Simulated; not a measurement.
# Fe7V6, r2SCAN: a self-consistent calculation at fixed positions

Program: an electronic-structure code (development build), plane waves with its own PAW datasets. The cell is a known structure type with other elements put in, then strained and with its atoms displaced. It was generated, and needn't be a real material.

## Input

Lengths are in Å, energies in eV and positions fractional. Keys for the starting density, mixing and convergence are left out.

```yaml
crystal:
  lattice:
    - [4.563106, -0.040248, 0.02217]
    - [-2.316409, 4.020178, 0.002572]
    - [-2.252633, 1.38231, 8.183088]
  atoms:
    - { symbol: Fe, position: [0.023434, 0.996527, 0.006322] }
    - { symbol: Fe, position: [0.574004, 0.961003, 0.756688] }
    - { symbol: Fe, position: [0.055302, 0.907242, 0.768189] }
    - { symbol: Fe, position: [0.094649, 0.370328, 0.778228] }
    - { symbol: Fe, position: [0.851737, 0.58721, 0.214667] }
    - { symbol: Fe, position: [0.905673, 0.059538, 0.237655] }
    - { symbol: Fe, position: [0.388823, 0.099931, 0.228169] }
    - { symbol: V, position: [0.143631, 0.836013, 0.487217] }
    - { symbol: V, position: [0.803275, 0.195288, 0.50222] }
    - { symbol: V, position: [0.36223, 0.660196, 0.045687] }
    - { symbol: V, position: [0.663971, 0.33725, 0.95579] }
    - { symbol: V, position: [0.430582, 0.540168, 0.340994] }
    - { symbol: V, position: [0.517152, 0.461417, 0.624643] }
kpoints:
  mp_grid: { grid: [5, 5, 3], shift: [0.0, 0.5, 0.0] }
magnetization:
  spin_polarized: false
scf:
  occupations: { method: fermi_dirac }
  lower_state_search: "off"
hamiltonian:
  pseudopotentials: { kind: paw }
  xc: r2scan
basis:
  ecutwfc: 500
```

## Result

- Free energy: -48899.5799 eV per cell, -3761.5061 eV per atom (its zero depends on the PAW datasets)
- Energy extrapolated to zero smearing: -48899.2835 eV per cell
- Valence electrons: 190
- k-points at the start of the run: 38
- Spin: not polarised

Electrons near each atom are the smooth valence density's integral over a sphere (radii in Å: Fe 1.40, V 1.40). The spheres may overlap, only waves up to 11 Å⁻¹ are summed, and the values aren't ionic charges.

| Atom | Electrons |
|---|---|
| Fe 1 | 16.76 |
| Fe 2 | 16.57 |
| Fe 3 | 16.63 |
| Fe 4 | 16.72 |
| Fe 5 | 16.87 |
| Fe 6 | 16.80 |
| Fe 7 | 16.87 |
| V 8 | 12.50 |
| V 9 | 12.51 |
| V 10 | 12.48 |
| V 11 | 12.39 |
| V 12 | 12.84 |
| V 13 | 12.60 |

Long-wave Fourier components of the smooth valence density, as its integral over the cell times exp(-iG·r), in electrons:

| h k l | d, Å | Re | Im |
|---|---|---|---|
| 0 0 1 | 8.189 | 10.7 | -2.96 |
| 0 0 2 | 4.095 | -30.3 | -3.39 |
| 0 1 0 | 3.943 | 18.1 | -5.32 |
| 1 -1 -1 | 3.938 | 19.6 | 6.11 |
| 1 0 0 | 3.891 | 12.0 | 0.97 |
| 0 1 1 | 3.811 | 9.22 | 4.15 |
| 1 -1 0 | 3.804 | 9.88 | -5.60 |
| 1 0 -1 | 3.733 | 2.91 | -3.60 |
| 0 1 -1 | 3.341 | 4.22 | -2.52 |
| 1 -1 -2 | 3.340 | 1.68 | -0.18 |
| 1 0 1 | 3.331 | 13.2 | 1.71 |
| 0 1 2 | 3.113 | -5.78 | 3.65 |
| 1 -1 1 | 3.107 | -6.80 | -8.94 |
| 1 0 -2 | 3.053 | -5.99 | -5.77 |

This state isn't known to be the ground state.
